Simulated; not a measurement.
# Ti2O6Ho, PBEsol: a self-consistent calculation at fixed positions

Program: an electronic-structure code (development build), plane waves with its own PAW datasets. The cell is a known structure type with other elements put in, then strained and with its atoms displaced. It was generated, and needn't be a real material.

## Input

Lengths are in Å, energies in eV and positions fractional. Keys for the starting density, mixing and convergence are left out.

```yaml
crystal:
  lattice:
    - [-0.013183, 3.824116, -0.029649]
    - [4.804167, -1.928989, 0.012396]
    - [-1.485585, 1.965075, -6.157868]
  atoms:
    - { symbol: Ti, position: [0.810638, 0.279571, 0.62311], spin: 1.0 }
    - { symbol: Ti, position: [0.178577, 0.765109, 0.412705], spin: 1.0 }
    - { symbol: O, position: [0.302779, 0.16591, 0.577706] }
    - { symbol: O, position: [0.696062, 0.805774, 0.407151] }
    - { symbol: Ho, position: [0.019648, 0.027883, 0.986908], spin: 4.0 }
    - { symbol: O, position: [0.992715, 0.655398, 0.719003] }
    - { symbol: O, position: [0.050278, 0.368991, 0.29855] }
    - { symbol: O, position: [0.669464, 0.198028, 0.875365] }
    - { symbol: O, position: [0.371299, 0.807891, 0.118907] }
kpoints:
  mp_grid: { grid: [5, 4, 3], shift: [0.5, 0.0, 0.0] }
magnetization:
  spin_polarized: true
  magnetic_field: 3.48
scf:
  occupations: { method: fermi_dirac, width: 0.099 }
hamiltonian:
  pseudopotentials: { kind: paw }
  xc: pbesol
basis:
  ecutwfc: 420
```

## Result

- Free energy: -19531.4509 eV per cell, -2170.1612 eV per atom (its zero depends on the PAW datasets)
- Energy extrapolated to zero smearing: -19531.3506 eV per cell
- Valence electrons: 81
- k-points at the start of the run: 31
- Spin: collinear
- Total spin moment of the cell: about 4.9 μB

Electrons near each atom are the smooth valence density's integral over a sphere (radii in Å: Ti 1.40, O 0.95, Ho 1.40). The spheres may overlap, only waves up to 11 Å⁻¹ are summed, and the values aren't ionic charges. The spin moments are the program's own, from other spheres that don't overlap.

| Atom | Electrons | Spin moment, μB |
|---|---|---|
| Ti 1 | 12.44 | 0.00 |
| Ti 2 | 12.17 | -0.02 |
| O 3 | 5.74 | 0.04 |
| O 4 | 5.67 | 0.12 |
| Ho 5 | 18.87 | 3.97 |
| O 6 | 5.76 | 0.06 |
| O 7 | 5.65 | 0.20 |
| O 8 | 5.77 | 0.08 |
| O 9 | 5.57 | 0.33 |

Long-wave Fourier components of the smooth valence density, as its integral over the cell times exp(-iG·r), in electrons:

| h k l | d, Å | Re | Im |
|---|---|---|---|
| 0 0 1 | 6.143 | -2.20 | 3.11 |
| 0 1 0 | 4.665 | 17.2 | -1.94 |
| 0 1 -1 | 4.220 | 2.03 | -4.25 |
| 1 -1 1 | 3.501 | 24.8 | 1.88 |
| 1 0 0 | 3.465 | 21.4 | -2.10 |
| 0 1 1 | 3.357 | 27.8 | -2.93 |
| 1 0 1 | 3.332 | -5.22 | 2.68 |
| 1 -1 0 | 3.314 | -6.70 | -1.10 |
| 0 0 2 | 3.072 | 13.6 | 2.77 |
| 0 1 -2 | 2.895 | 27.8 | -2.79 |
| 1 -1 2 | 2.827 | 13.9 | 2.50 |
| 1 0 -1 | 2.780 | 14.5 | -2.13 |
| 1 0 2 | 2.583 | 3.65 | -0.58 |
| 1 -1 -1 | 2.552 | 2.87 | 5.05 |

This state isn't known to be the ground state. An open f shell has many self-consistent states, and a run often ends in a higher one.
